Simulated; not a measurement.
# Ni6Zr2, r2SCAN: a self-consistent calculation at fixed positions

Program: an electronic-structure code (development build), plane waves with its own PAW datasets. The cell is a known structure type with other elements put in, at an estimated volume. It was generated, and needn't be a real material.

## Input

Lengths are in Å, energies in eV and positions fractional. Keys for the starting density, mixing and convergence are left out.

```yaml
crystal:
  lattice:
    - [0.0, 3.805382, 0.0]
    - [3.805382, 0.0, 0.0]
    - [1.902691, 1.902691, -8.222492]
  atoms:
    - { symbol: Ni, position: [0.5, 0.0, 0.0] }
    - { symbol: Ni, position: [0.0, 0.5, 0.0] }
    - { symbol: Ni, position: [0.75, 0.25, 0.5] }
    - { symbol: Ni, position: [0.25, 0.75, 0.5] }
    - { symbol: Ni, position: [0.37498, 0.37498, 0.25004] }
    - { symbol: Ni, position: [0.62502, 0.62502, 0.74996] }
    - { symbol: Zr, position: [0.11886, 0.11886, 0.76228] }
    - { symbol: Zr, position: [0.88114, 0.88114, 0.23772] }
kpoints:
  mp_grid: { grid: [5, 5, 3], shift: [0.0, 0.0, 0.0] }
magnetization:
  spin_polarized: false
scf:
  occupations: { method: cold, width: 0.0437 }
  lower_state_search: "off"
hamiltonian:
  pseudopotentials: { kind: paw }
  xc: r2scan
basis:
  ecutwfc: 500
```

## Result

- Free energy: -43463.3962 eV per cell, -5432.9245 eV per atom (its zero depends on the PAW datasets)
- Energy extrapolated to zero smearing: -43463.3967 eV per cell
- Valence electrons: 132
- k-points at the start of the run: 24
- Spin: not polarised

Electrons near each atom are the smooth valence density's integral over a sphere (radii in Å: Ni 1.38, Zr 1.40). The spheres may overlap, only waves up to 11 Å⁻¹ are summed, and the values aren't ionic charges.

| Atom | Electrons |
|---|---|
| Ni 1 | 17.66 |
| Ni 2 | 17.66 |
| Ni 3 | 17.52 |
| Ni 4 | 17.52 |
| Ni 5 | 17.61 |
| Ni 6 | 17.61 |
| Zr 7 | 10.05 |
| Zr 8 | 10.05 |

Long-wave Fourier components of the smooth valence density, as the integral over the cell of the density times exp(-iG·r), in electrons:

| h k l | d, Å | Re | Im |
|---|---|---|---|
| 0 0 1 | 8.223 | 1.61 | 0.00 |
| 0 0 2 | 4.111 | 15.2 | 0.00 |
| 0 1 0 | 3.707 | -10.4 | 0.00 |
| 0 1 1 | 3.707 | -10.4 | 0.00 |
| 1 0 0 | 3.707 | -10.4 | 0.00 |
| 1 0 1 | 3.707 | -10.4 | 0.00 |
| 0 1 2 | 3.126 | 12.1 | 0.00 |
| 0 1 -1 | 3.126 | 12.1 | 0.00 |
| 1 0 2 | 3.126 | 12.1 | 0.00 |
| 1 0 -1 | 3.126 | 12.1 | 0.00 |
| 0 0 3 | 2.741 | -2.38 | 0.00 |
| 1 1 1 | 2.691 | -15.5 | 0.00 |
| 1 -1 0 | 2.691 | -15.5 | 0.00 |
| 1 1 0 | 2.557 | 0.75 | 0.00 |

This state isn't known to be the ground state. Spin polarisation was switched off, and a magnetic state may lie much lower.
